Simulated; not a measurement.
# Ni2Ce2Ga2, PBE: a self-consistent calculation at fixed positions

Program: an electronic-structure code (development build), plane waves with its own PAW datasets. The cell is a known structure type with other elements put in, at an estimated volume. It was generated, and needn't be a real material.

## Input

Lengths are in Å, energies in eV and positions fractional. Keys for the starting density, mixing and convergence are left out.

```yaml
crystal:
  lattice:
    - [3.16831944, 6.33663887, 3.16831944]
    - [3.16831944, 0.0, 3.16831944]
    - [-3.16831944, 0.0, 3.16831944]
  atoms:
    - { symbol: Ni, position: [0.0, 0.5, 0.5], spin: 2.0 }
    - { symbol: Ni, position: [0.5, 0.5, 0.0], spin: 2.0 }
    - { symbol: Ce, position: [0.25, 0.25, 0.0], spin: 1.0 }
    - { symbol: Ce, position: [0.75, 0.25, 0.5], spin: 1.0 }
    - { symbol: Ga, position: [0.0, 0.0, 0.0] }
    - { symbol: Ga, position: [0.5, 0.0, 0.5] }
kpoints:
  mp_grid: { grid: [3, 5, 4], shift: [0.0, 0.5, 0.0] }
magnetization:
  spin_polarized: true
scf:
  occupations: { method: cold, width: 0.0306 }
hamiltonian:
  pseudopotentials: { kind: paw }
  xc: pbe
basis:
  ecutwfc: 420
```

## Result

- Free energy: -32394.7607 eV per cell, -5399.1268 eV per atom (its zero depends on the PAW datasets)
- Energy extrapolated to zero smearing: -32394.7611 eV per cell
- Valence electrons: 86
- k-points at the start of the run: 24
- Spin: collinear
- Total spin moment of the cell: about -0.8 μB

Electrons near each atom are the smooth valence density's integral over a sphere (radii in Å: Ni 1.38, Ce 1.40, Ga 1.40). The spheres may overlap, only waves up to 11 Å⁻¹ are summed, and the values aren't ionic charges. The spin moments are the program's own, from other spheres that don't overlap.

| Atom | Electrons | Spin moment, μB |
|---|---|---|
| Ni 1 | 17.57 | 0.02 |
| Ni 2 | 17.57 | 0.02 |
| Ce 3 | 9.61 | -0.27 |
| Ce 4 | 9.61 | -0.27 |
| Ga 5 | 12.20 | -0.03 |
| Ga 6 | 12.20 | -0.03 |

Long-wave Fourier components of the smooth valence density, as the integral over the cell of the density times exp(-iG·r), in electrons:

| h k l | d, Å | Re | Im |
|---|---|---|---|
| 0 1 0 | 3.659 | -9.58 | -12.1 |
| 1 0 1 | 3.659 | -9.58 | -12.1 |
| 1 0 -1 | 3.659 | -9.58 | -12.1 |
| 2 1 0 | 3.659 | -9.58 | 12.1 |
| 1 1 1 | 3.168 | 36.6 | 0.00 |
| 1 1 -1 | 3.168 | 36.6 | 0.00 |
| 2 0 0 | 3.168 | 36.6 | 0.00 |
| 0 0 2 | 2.240 | 42.5 | 0.00 |
| 2 2 0 | 2.240 | 42.5 | 0.00 |
| 1 -1 1 | 2.240 | 42.5 | 0.00 |
| 1 -1 -1 | 2.240 | 42.5 | 0.00 |
| 3 1 1 | 2.240 | 42.5 | 0.00 |
| 3 1 -1 | 2.240 | 42.5 | 0.00 |
| 0 1 2 | 1.911 | -6.80 | -2.21 |

This state isn't known to be the ground state. An open f shell has many self-consistent states, and a run often ends in a higher one.
